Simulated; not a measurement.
# O6K4P2, a composed functional: a self-consistent calculation at fixed positions

Program: an electronic-structure code (development build), plane waves with its own PAW datasets. The cell is disordered. It was generated, and needn't be a real material.

## Input

Lengths are in Å, energies in eV and positions fractional. Keys for the starting density, mixing and convergence are left out.

```yaml
crystal:
  lattice:
    - [4.625906, 1.672451, 1.078532]
    - [-0.650951, 6.534454, 0.413079]
    - [0.013131, 1.408216, 7.573188]
  atoms:
    - { symbol: O, position: [0.917888, 0.034208, 0.184911] }
    - { symbol: O, position: [0.223945, 0.241856, 0.945749] }
    - { symbol: K, position: [0.386937, 0.62195, 0.748903] }
    - { symbol: K, position: [0.646134, 0.708478, 0.263569] }
    - { symbol: O, position: [0.570569, 0.442077, 0.071123] }
    - { symbol: O, position: [0.231086, 0.606717, 0.161491] }
    - { symbol: O, position: [0.065222, 0.414351, 0.114502] }
    - { symbol: O, position: [0.761918, 0.289712, 0.255565] }
    - { symbol: K, position: [0.252872, 0.189041, 0.41471] }
    - { symbol: K, position: [0.784747, 0.097863, 0.851145] }
    - { symbol: P, position: [0.080522, 0.636473, 0.470818] }
    - { symbol: P, position: [0.280106, 0.909457, 0.00772] }
kpoints:
  mp_grid: { grid: [4, 3, 3], shift: [0.5, 0.0, 0.0] }
magnetization:
  spin_polarized: false
scf:
  occupations: { method: fermi_dirac }
  lower_state_search: "off"
hamiltonian:
  pseudopotentials: { kind: paw }
  xc: { exchange: r2scan, correlation: pbe }
basis:
  ecutwfc: 500
```

## Result

- Free energy: -11080.7286 eV per cell, -923.3940 eV per atom (its zero depends on the PAW datasets)
- Energy extrapolated to zero smearing: -11080.6194 eV per cell
- Valence electrons: 82
- k-points at the start of the run: 18
- Spin: not polarised

Electrons near each atom are the smooth valence density's integral over a sphere (radii in Å: O 0.95, K 1.40, P 1.39). The spheres may overlap, only waves up to 11 Å⁻¹ are summed, and the values aren't ionic charges.

| Atom | Electrons |
|---|---|
| O 1 | 5.42 |
| O 2 | 5.44 |
| K 3 | 7.89 |
| K 4 | 7.97 |
| O 5 | 5.33 |
| O 6 | 5.42 |
| O 7 | 5.29 |
| O 8 | 5.31 |
| K 9 | 7.86 |
| K 10 | 7.89 |
| P 11 | 4.14 |
| P 12 | 4.40 |

Long-wave Fourier components of the smooth valence density, as its integral over the cell times exp(-iG·r), in electrons:

| h k l | d, Å | Re | Im |
|---|---|---|---|
| 0 0 1 | 7.280 | 17.2 | -18.9 |
| 0 1 0 | 6.254 | -7.85 | -7.28 |
| 0 1 1 | 5.255 | -2.83 | -0.22 |
| 1 0 0 | 4.747 | 0.89 | -6.43 |
| 1 0 1 | 4.463 | 5.35 | -4.73 |
| 0 1 -1 | 4.358 | 0.26 | -10.9 |
| 1 1 1 | 4.299 | 3.48 | 5.49 |
| 1 1 0 | 4.207 | 9.05 | -1.13 |
| 0 0 2 | 3.640 | -8.26 | -0.26 |
| 1 0 -1 | 3.621 | -4.48 | 6.73 |
| 1 -1 0 | 3.463 | 6.26 | 15.0 |
| 0 1 2 | 3.438 | 9.87 | 3.77 |
| 1 1 2 | 3.343 | -12.7 | -8.05 |
| 1 0 2 | 3.266 | 2.69 | -16.7 |

This state isn't known to be the ground state.
